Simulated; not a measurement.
# Pt7Sb4Sm3, r2SCAN: a self-consistent calculation at fixed positions

Program: an electronic-structure code (development build), plane waves with its own PAW datasets. The cell is a slab in vacuum. It was generated, and needn't be a real material.

## Input

Lengths are in Å, energies in eV and positions fractional. Keys for the starting density, mixing and convergence are left out.

```yaml
crystal:
  lattice:
    - [8.243788, 0.0, 0.0]
    - [0.92765, 8.132873, 0.0]
    - [0.0, 0.0, 20.04303175]
  atoms:
    - { symbol: Pt, position: [0.649683, 0.369605, 0.46525154] }
    - { symbol: Pt, position: [0.155229, 0.80213, 0.57591246] }
    - { symbol: Sb, position: [0.198483, 0.130956, 0.54655173] }
    - { symbol: Sb, position: [0.600485, 0.037254, 0.49317257] }
    - { symbol: Pt, position: [0.469227, 0.277953, 0.56155468] }
    - { symbol: Pt, position: [0.331709, 0.894961, 0.48125459] }
    - { symbol: Sm, position: [0.657912, 0.692109, 0.42408754] }
    - { symbol: Sm, position: [0.307813, 0.307485, 0.43417933] }
    - { symbol: Pt, position: [0.425968, 0.578773, 0.51618936] }
    - { symbol: Sm, position: [0.006413, 0.022623, 0.42585907] }
    - { symbol: Sb, position: [0.082025, 0.629052, 0.48524803] }
    - { symbol: Sb, position: [0.745221, 0.51661, 0.56038829] }
    - { symbol: Pt, position: [0.982602, 0.339439, 0.50447078] }
    - { symbol: Pt, position: [0.828129, 0.797664, 0.53794199] }
kpoints:
  mp_grid: { grid: [3, 3, 1], shift: [0.0, 0.5, 0.0] }
magnetization:
  spin_polarized: false
scf:
  occupations: { method: fermi_dirac }
hamiltonian:
  pseudopotentials: { kind: paw }
  xc: r2scan
efield:
  axis: 3
  dipole_correction: true
  amplitude: 0.11
basis:
  ecutwfc: 500
```

## Result

- Free energy: -138513.3384 eV per cell, -9893.8099 eV per atom (its zero depends on the PAW datasets)
- Energy extrapolated to zero smearing: -138513.0490 eV per cell
- Valence electrons: 234
- k-points at the start of the run: 5
- Spin: not polarised

Electrons near each atom are the smooth valence density's integral over a sphere (radii in Å: Pt 1.40, Sb 1.40, Sm 1.40). The spheres may overlap, only waves up to 11 Å⁻¹ are summed, and the values aren't ionic charges.

| Atom | Electrons |
|---|---|
| Pt 1 | 17.27 |
| Pt 2 | 17.05 |
| Sb 3 | 13.43 |
| Sb 4 | 13.24 |
| Pt 5 | 17.13 |
| Pt 6 | 17.20 |
| Sm 7 | 13.81 |
| Sm 8 | 13.82 |
| Pt 9 | 17.11 |
| Sm 10 | 13.70 |
| Sb 11 | 13.35 |
| Sb 12 | 13.39 |
| Pt 13 | 17.22 |
| Pt 14 | 17.14 |

Long-wave Fourier components of the smooth valence density, as its integral over the cell times exp(-iG·r), in electrons:

| h k l | d, Å | Re | Im |
|---|---|---|---|
| 0 0 1 | 20.043 | -220 | 2.73 |
| 0 0 2 | 10.021 | 182 | -5.71 |
| 1 0 0 | 8.191 | -9.45 | -8.97 |
| 0 1 0 | 8.133 | -10.9 | 3.17 |
| 1 0 1 | 7.582 | 13.7 | 10.0 |
| 1 0 -1 | 7.582 | 5.17 | 6.49 |
| 0 1 1 | 7.536 | 7.26 | -4.76 |
| 0 1 -1 | 7.536 | 14.6 | -0.26 |
| 0 0 3 | 6.681 | -129 | 8.58 |
| 1 0 2 | 6.342 | -16.2 | -9.65 |
| 1 0 -2 | 6.342 | -2.35 | -3.02 |
| 0 1 2 | 6.315 | -4.43 | 4.75 |
| 0 1 -2 | 6.315 | -17.5 | -3.04 |
| 1 1 0 | 6.129 | 7.46 | -7.36 |

This state isn't known to be the ground state.
